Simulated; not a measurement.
# In2Sm4, PBE: a self-consistent calculation at fixed positions

Program: an electronic-structure code (development build), plane waves with its own PAW datasets. The cell is a known structure type with other elements put in, then strained and with its atoms displaced. It was generated, and needn't be a real material.

## Input

Lengths are in Å, energies in eV and positions fractional. Keys for the starting density, mixing and convergence are left out.

```yaml
crystal:
  lattice:
    - [5.41529, 0.024076, 0.011552]
    - [-2.686795, 4.71706, -0.010996]
    - [0.014503, -0.007567, 6.827853]
  atoms:
    - { symbol: In, position: [0.317656, 0.649167, 0.248519] }
    - { symbol: In, position: [0.657662, 0.335671, 0.751204] }
    - { symbol: Sm, position: [0.298047, 0.642208, 0.736385] }
    - { symbol: Sm, position: [0.686611, 0.330249, 0.244467] }
    - { symbol: Sm, position: [0.00464, 0.008627, 0.013477] }
    - { symbol: Sm, position: [0.983245, 0.97932, 0.472323] }
kpoints:
  mp_grid: { grid: [4, 4, 3], shift: [0.0, 0.5, 0.5] }
magnetization:
  spin_polarized: false
scf:
  occupations: { method: fermi_dirac }
  lower_state_search: "off"
hamiltonian:
  pseudopotentials: { kind: paw }
  xc: pbe
basis:
  ecutwfc: 420
```

## Result

- Free energy: -44158.0569 eV per cell, -7359.6762 eV per atom (its zero depends on the PAW datasets)
- Energy extrapolated to zero smearing: -44156.5617 eV per cell
- Valence electrons: 90
- k-points at the start of the run: 24
- Spin: not polarised

Electrons near each atom are the smooth valence density's integral over a sphere (radii in Å: In 1.40, Sm 1.40). The spheres may overlap, only waves up to 11 Å⁻¹ are summed, and the values aren't ionic charges.

| Atom | Electrons |
|---|---|
| In 1 | 11.59 |
| In 2 | 11.55 |
| Sm 3 | 13.73 |
| Sm 4 | 13.77 |
| Sm 5 | 13.74 |
| Sm 6 | 13.74 |

Long-wave Fourier components of the smooth valence density, as its integral over the cell times exp(-iG·r), in electrons:

| h k l | d, Å | Re | Im |
|---|---|---|---|
| 0 0 1 | 6.828 | -0.35 | -3.65 |
| 0 1 0 | 4.729 | -0.76 | -0.81 |
| 1 0 0 | 4.717 | 5.96 | -0.24 |
| 1 -1 0 | 4.681 | 0.36 | 0.27 |
| 0 1 -1 | 3.892 | 2.58 | 0.57 |
| 1 0 1 | 3.886 | 4.30 | -3.28 |
| 0 1 1 | 3.884 | -1.57 | -6.53 |
| 1 0 -1 | 3.876 | -3.83 | 2.83 |
| 1 -1 1 | 3.870 | -0.53 | -2.10 |
| 1 -1 -1 | 3.853 | 1.18 | 1.09 |
| 0 0 2 | 3.414 | -17.5 | -0.69 |
| 0 1 -2 | 2.771 | 31.3 | -0.74 |
| 1 0 2 | 2.769 | 26.0 | 3.20 |
| 0 1 2 | 2.765 | 32.0 | 4.24 |

This state isn't known to be the ground state.
